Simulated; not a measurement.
# Se2TbRb, PBE: a self-consistent calculation at fixed positions

Program: an electronic-structure code (development build), plane waves with its own PAW datasets. The cell is strained, with displaced atoms. It was generated, and needn't be a real material.

## Input

Lengths are in Å, energies in eV and positions fractional. Keys for the starting density, mixing and convergence are left out.

```yaml
crystal:
  lattice:
    - [2.070617, 3.598915, -0.000282]
    - [-2.073387, 3.600515, -0.000729]
    - [0.001758, -2.4009, 7.752197]
  atoms:
    - { symbol: Se, position: [0.248581, 0.228235, 0.683037] }
    - { symbol: Se, position: [0.73014, 0.747875, 0.287193] }
    - { symbol: Tb, position: [0.518425, 0.48417, 0.498694] }
    - { symbol: Rb, position: [0.009203, 0.971442, 0.025279] }
kpoints:
  mp_grid: { grid: [5, 5, 3], shift: [0.5, 0.0, 0.0] }
magnetization:
  spin_polarized: true
scf:
  occupations: { method: fermi_dirac, width: 0.0373 }
hamiltonian:
  pseudopotentials: { kind: paw }
  xc: pbe
basis:
  ecutwfc: 420
```

## Result

- Free energy: -24155.7637 eV per cell, -6038.9409 eV per atom (its zero depends on the PAW datasets)
- Energy extrapolated to zero smearing: -24155.7629 eV per cell
- Valence electrons: 60
- k-points at the start of the run: 38
- Spin: collinear
- Total spin moment of the cell: about 6.0 μB

Electrons near each atom are the smooth valence density's integral over a sphere (radii in Å: Se 1.40, Tb 1.40, Rb 1.40). The spheres may overlap, only waves up to 11 Å⁻¹ are summed, and the values aren't ionic charges. The spin moments are the program's own, from other spheres that don't overlap.

| Atom | Electrons | Spin moment, μB |
|---|---|---|
| Se 1 | 15.17 | 0.02 |
| Se 2 | 15.17 | 0.02 |
| Tb 3 | 16.74 | 5.85 |
| Rb 4 | 7.51 | 0.00 |

Long-wave Fourier components of the smooth valence density, as its integral over the cell times exp(-iG·r), in electrons:

| h k l | d, Å | Re | Im |
|---|---|---|---|
| 0 0 1 | 7.752 | -19.2 | -2.29 |
| 0 0 2 | 3.876 | -0.99 | -5.21 |
| 1 1 -1 | 3.558 | -0.30 | 2.08 |
| 0 1 0 | 3.550 | -6.36 | -0.25 |
| 1 0 0 | 3.548 | -9.16 | 1.13 |
| 1 1 0 | 3.438 | -6.06 | -2.99 |
| 0 1 -1 | 3.433 | -5.74 | 3.20 |
| 1 0 -1 | 3.430 | -4.62 | -0.49 |
| 1 1 -2 | 3.061 | 33.2 | 0.62 |
| 0 1 1 | 3.056 | 36.1 | 4.82 |
| 1 0 1 | 3.055 | 36.9 | 1.29 |
| 1 1 1 | 2.846 | -0.50 | 1.59 |
| 0 1 -2 | 2.844 | 4.12 | -0.41 |
| 1 0 -2 | 2.842 | 6.48 | 0.79 |

This state isn't known to be the ground state. An open f shell has many self-consistent states, and a run often ends in a higher one.
